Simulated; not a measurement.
# Sr2Sb2Zn2P2, r2SCAN: a self-consistent calculation at fixed positions

Program: an electronic-structure code (development build), plane waves with its own PAW datasets. The cell is disordered. It was generated, and needn't be a real material.

## Input

Lengths are in Å, energies in eV and positions fractional. Keys for the starting density, mixing and convergence are left out.

```yaml
crystal:
  lattice:
    - [6.66218, 0.35667, -0.104181]
    - [0.054694, 4.94297, 0.744014]
    - [-0.001494, 0.270318, 5.748665]
  atoms:
    - { symbol: Sr, position: [0.269413, 0.687858, 0.73349] }
    - { symbol: Sr, position: [0.650961, 0.124808, 0.582542] }
    - { symbol: Sb, position: [0.20029, 0.262269, 0.394007] }
    - { symbol: Sb, position: [0.073037, 0.807189, 0.223281] }
    - { symbol: Zn, position: [0.39284, 0.104834, 0.025494] }
    - { symbol: Zn, position: [0.031349, 0.195348, 0.837864] }
    - { symbol: P, position: [0.842998, 0.60971, 0.936392] }
    - { symbol: P, position: [0.537985, 0.517115, 0.147848] }
kpoints:
  mp_grid: { grid: [3, 4, 3], shift: [0.0, 0.5, 0.0] }
magnetization:
  spin_polarized: false
scf:
  occupations: { method: fermi_dirac }
  lower_state_search: "off"
hamiltonian:
  pseudopotentials: { kind: paw }
  xc: r2scan
basis:
  ecutwfc: 500
```

## Result

- Free energy: -28278.5279 eV per cell, -3534.8160 eV per atom (its zero depends on the PAW datasets)
- Energy extrapolated to zero smearing: -28278.4743 eV per cell
- Valence electrons: 84
- k-points at the start of the run: 18
- Spin: not polarised

Electrons near each atom are the smooth valence density's integral over a sphere (radii in Å: Sr 1.40, Sb 1.40, Zn 1.40, P 1.39). The spheres may overlap, only waves up to 11 Å⁻¹ are summed, and the values aren't ionic charges.

| Atom | Electrons |
|---|---|
| Sr 1 | 8.22 |
| Sr 2 | 8.07 |
| Sb 3 | 13.34 |
| Sb 4 | 13.29 |
| Zn 5 | 11.35 |
| Zn 6 | 11.39 |
| P 7 | 4.47 |
| P 8 | 4.43 |

Long-wave Fourier components of the smooth valence density, as its integral over the cell times exp(-iG·r), in electrons:

| h k l | d, Å | Re | Im |
|---|---|---|---|
| 1 0 0 | 6.658 | 10.6 | -24.6 |
| 0 0 1 | 5.643 | 6.73 | -3.04 |
| 0 1 0 | 4.892 | 11.1 | -12.7 |
| 1 0 -1 | 4.361 | 6.92 | 1.62 |
| 1 0 1 | 4.251 | -7.97 | -2.71 |
| 0 1 1 | 4.118 | 9.43 | 4.53 |
| 1 1 0 | 4.071 | -4.04 | 1.17 |
| 1 -1 0 | 3.825 | 3.48 | -6.91 |
| 1 1 1 | 3.560 | 7.02 | -3.73 |
| 1 -1 -1 | 3.447 | 17.3 | -3.04 |
| 0 1 -1 | 3.382 | -2.08 | 3.97 |
| 2 0 0 | 3.329 | 2.57 | -10.5 |
| 1 1 -1 | 3.092 | -9.47 | -11.0 |
| 1 -1 1 | 2.944 | -16.8 | -18.2 |

This state isn't known to be the ground state.
